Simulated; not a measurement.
# RbF6PbK2, BLYP: a self-consistent calculation at fixed positions

Program: an electronic-structure code (development build), plane waves with its own PAW datasets. The cell is a known structure type with other elements put in, then strained and with its atoms displaced. It was generated, and needn't be a real material.

## Input

Lengths are in Å, energies in eV and positions fractional. Keys for the starting density, mixing and convergence are left out.

```yaml
crystal:
  lattice:
    - [0.055256, 4.923057, 4.902602]
    - [4.959249, 0.0042, 4.953658]
    - [4.941447, 4.956312, 0.022002]
  atoms:
    - { symbol: Rb, position: [0.479794, 0.493933, 0.494099] }
    - { symbol: F, position: [0.728718, 0.229863, 0.251883] }
    - { symbol: F, position: [0.229405, 0.777842, 0.208206] }
    - { symbol: F, position: [0.267188, 0.747612, 0.782222] }
    - { symbol: F, position: [0.736557, 0.246695, 0.792661] }
    - { symbol: F, position: [0.232558, 0.250794, 0.771707] }
    - { symbol: F, position: [0.747406, 0.803165, 0.240534] }
    - { symbol: Pb, position: [0.007192, 0.003308, 0.019867] }
    - { symbol: K, position: [0.251793, 0.254326, 0.232804] }
    - { symbol: K, position: [0.729273, 0.756776, 0.765234] }
kpoints:
  mp_grid: { grid: [3, 3, 3], shift: [0.5, 0.5, 0.5] }
magnetization:
  spin_polarized: false
scf:
  occupations: { method: gaussian, width: 0.285 }
  lower_state_search: "off"
hamiltonian:
  pseudopotentials: { kind: paw }
  xc: blyp
basis:
  ecutwfc: 420
```

## Result

- Free energy: -23173.6989 eV per cell, -2317.3699 eV per atom (its zero depends on the PAW datasets)
- Energy extrapolated to zero smearing: -23173.6232 eV per cell
- Valence electrons: 83
- k-points at the start of the run: 14
- Spin: not polarised

Electrons near each atom are the smooth valence density's integral over a sphere (radii in Å: Rb 1.40, F 0.96, Pb 1.40, K 1.40). The spheres may overlap, only waves up to 11 Å⁻¹ are summed, and the values aren't ionic charges.

| Atom | Electrons |
|---|---|
| Rb 1 | 7.53 |
| F 2 | 6.66 |
| F 3 | 6.71 |
| F 4 | 6.62 |
| F 5 | 6.61 |
| F 6 | 6.65 |
| F 7 | 6.64 |
| Pb 8 | 11.92 |
| K 9 | 7.75 |
| K 10 | 7.75 |

Long-wave Fourier components of the smooth valence density, as its integral over the cell times exp(-iG·r), in electrons:

| h k l | d, Å | Re | Im |
|---|---|---|---|
| 1 1 1 | 5.719 | 11.3 | -3.60 |
| 0 1 0 | 5.713 | 8.51 | -0.97 |
| 0 0 1 | 5.685 | 11.7 | -1.70 |
| 1 0 0 | 5.634 | 2.41 | -1.31 |
| 1 0 1 | 4.937 | 16.5 | -3.77 |
| 0 1 1 | 4.922 | 16.0 | -3.93 |
| 1 1 0 | 4.917 | 16.4 | 2.86 |
| 1 2 1 | 3.505 | 14.2 | 1.78 |
| 1 1 2 | 3.499 | 14.2 | -1.95 |
| 0 1 -1 | 3.494 | 13.9 | 4.78 |
| 2 1 1 | 3.474 | 11.9 | -0.04 |
| 1 -1 0 | 3.473 | 12.6 | 2.59 |
| 1 0 -1 | 3.453 | 12.3 | 0.30 |
| 1 2 2 | 2.986 | 5.60 | -4.21 |

This state isn't known to be the ground state.
